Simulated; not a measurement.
# Sb2Zn2, r2SCAN: a self-consistent calculation at fixed positions

Program: an electronic-structure code (development build), plane waves with its own PAW datasets. The cell is a known structure type with other elements put in, then strained and with its atoms displaced. It was generated, and needn't be a real material.

## Input

Lengths are in Å, energies in eV and positions fractional. Keys for the starting density, mixing and convergence are left out.

```yaml
crystal:
  lattice:
    - [2.187083, 3.751341, 0.051817]
    - [-2.176992, 3.745515, 0.076691]
    - [-0.0401, 0.119609, 7.077345]
  atoms:
    - { symbol: Sb, position: [0.278076, 0.378113, 0.38563] }
    - { symbol: Sb, position: [0.65102, 0.638988, 0.920868] }
    - { symbol: Zn, position: [0.3768, 0.358351, 0.981797] }
    - { symbol: Zn, position: [0.66387, 0.57417, 0.507585] }
kpoints:
  mp_grid: { grid: [5, 5, 3], shift: [0.5, 0.5, 0.5] }
magnetization:
  spin_polarized: false
scf:
  occupations: { method: fermi_dirac, width: 0.0312 }
  lower_state_search: "off"
hamiltonian:
  pseudopotentials: { kind: paw }
  xc: r2scan
basis:
  ecutwfc: 500
```

## Result

- Free energy: -19647.3591 eV per cell, -4911.8398 eV per atom (its zero depends on the PAW datasets)
- Energy extrapolated to zero smearing: -19647.3554 eV per cell
- Valence electrons: 54
- k-points at the start of the run: 38
- Spin: not polarised

Electrons near each atom are the smooth valence density's integral over a sphere (radii in Å: Sb 1.40, Zn 1.40). The spheres may overlap, only waves up to 11 Å⁻¹ are summed, and the values aren't ionic charges.

| Atom | Electrons |
|---|---|
| Sb 1 | 13.14 |
| Sb 2 | 13.33 |
| Zn 3 | 11.62 |
| Zn 4 | 11.32 |

Long-wave Fourier components of the smooth valence density, as its integral over the cell times exp(-iG·r), in electrons:

| h k l | d, Å | Re | Im |
|---|---|---|---|
| 0 0 1 | 7.074 | 1.66 | -0.62 |
| 1 0 0 | 3.776 | -19.5 | -0.29 |
| 0 1 0 | 3.766 | -28.6 | -2.31 |
| 1 1 0 | 3.747 | -8.48 | -1.43 |
| 0 0 2 | 3.537 | 24.8 | 19.6 |
| 0 1 1 | 3.362 | -5.19 | 1.30 |
| 1 1 1 | 3.359 | 9.58 | 5.75 |
| 1 0 1 | 3.341 | -15.0 | -2.27 |
| 1 0 -1 | 3.321 | 4.15 | 2.71 |
| 0 1 -1 | 3.288 | 9.42 | 0.03 |
| 1 1 -1 | 3.265 | -8.49 | 1.19 |
| 1 1 2 | 2.617 | -4.23 | -9.59 |
| 0 1 2 | 2.614 | -13.2 | -10.1 |
| 1 0 2 | 2.591 | -7.92 | -2.29 |

This state isn't known to be the ground state.
